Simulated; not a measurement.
# O6W2, r2SCAN with spin-orbit coupling: a self-consistent calculation at fixed positions

Program: an electronic-structure code (development build), plane waves with its own PAW datasets. The cell is strained, with displaced atoms. It was generated, and needn't be a real material.

## Input

Lengths are in Å, energies in eV and positions fractional. Keys for the starting density, mixing and convergence are left out.

```yaml
crystal:
  lattice:
    - [5.56065765, 0.03258279, -0.0266858]
    - [0.03258279, 5.59705001, 0.01699728]
    - [-0.01798098, 0.01145282, 3.69467001]
  atoms:
    - { symbol: O, position: [0.25151763, 0.23336168, 0.47895151] }
    - { symbol: O, position: [0.74980491, 0.75595296, 0.50601921] }
    - { symbol: W, position: [0.2502953, 0.25749739, 0.92065591] }
    - { symbol: W, position: [0.74835844, 0.73986606, 0.06068323] }
    - { symbol: O, position: [0.99525435, 0.99276039, 0.99323524] }
    - { symbol: O, position: [0.49086281, 0.00029237, 0.00730719] }
    - { symbol: O, position: [0.5051327, 0.49015642, 0.99255405] }
    - { symbol: O, position: [0.00662087, 0.49373172, 0.00286151] }
kpoints:
  mp_grid: { grid: [3, 3, 5], shift: [0.0, 0.5, 0.5] }
magnetization:
  noncollinear: true
  spin_orbit: true
scf:
  occupations: { method: fermi_dirac }
hamiltonian:
  pseudopotentials: { kind: paw_fr }
  xc: r2scan
basis:
  ecutwfc: 500
```

## Result

- Free energy: -24158.2824 eV per cell, -3019.7853 eV per atom (its zero depends on the PAW datasets)
- Energy extrapolated to zero smearing: -24158.2816 eV per cell
- Valence electrons: 64
- k-points at the start of the run: 23
- Spin: spinor wavefunctions, with every site's spin moment under 0.01 μB

Electrons near each atom are the smooth valence density's integral over a sphere (radii in Å: O 0.95, W 1.40). The spheres may overlap, only waves up to 11 Å⁻¹ are summed, and the values aren't ionic charges.

| Atom | Electrons |
|---|---|
| O 1 | 6.02 |
| O 2 | 6.01 |
| W 3 | 13.64 |
| W 4 | 13.46 |
| O 5 | 5.68 |
| O 6 | 5.71 |
| O 7 | 5.76 |
| O 8 | 5.77 |

Long-wave Fourier components of the smooth valence density, as the integral over the cell of the density times exp(-iG·r), in electrons:

| h k l | d, Å | Re | Im |
|---|---|---|---|
| 0 1 0 | 5.597 | -0.32 | -0.31 |
| 1 0 0 | 5.560 | -0.18 | -0.21 |
| 1 1 0 | 3.968 | -28.0 | -0.23 |
| 1 -1 0 | 3.922 | 27.9 | -0.90 |
| 0 0 1 | 3.695 | 25.5 | 0.56 |
| 0 1 1 | 3.092 | 4.14 | -0.15 |
| 1 0 -1 | 3.091 | -5.51 | 0.03 |
| 0 1 -1 | 3.075 | -6.84 | 0.23 |
| 1 0 1 | 3.063 | 5.40 | 0.28 |
| 0 2 0 | 2.798 | -4.34 | 0.49 |
| 2 0 0 | 2.780 | -4.46 | 0.09 |
| 1 1 -1 | 2.707 | -2.60 | -0.03 |
| 1 -1 -1 | 2.704 | 3.27 | -1.01 |
| 1 1 1 | 2.700 | -3.38 | 0.67 |

This state isn't known to be the ground state.
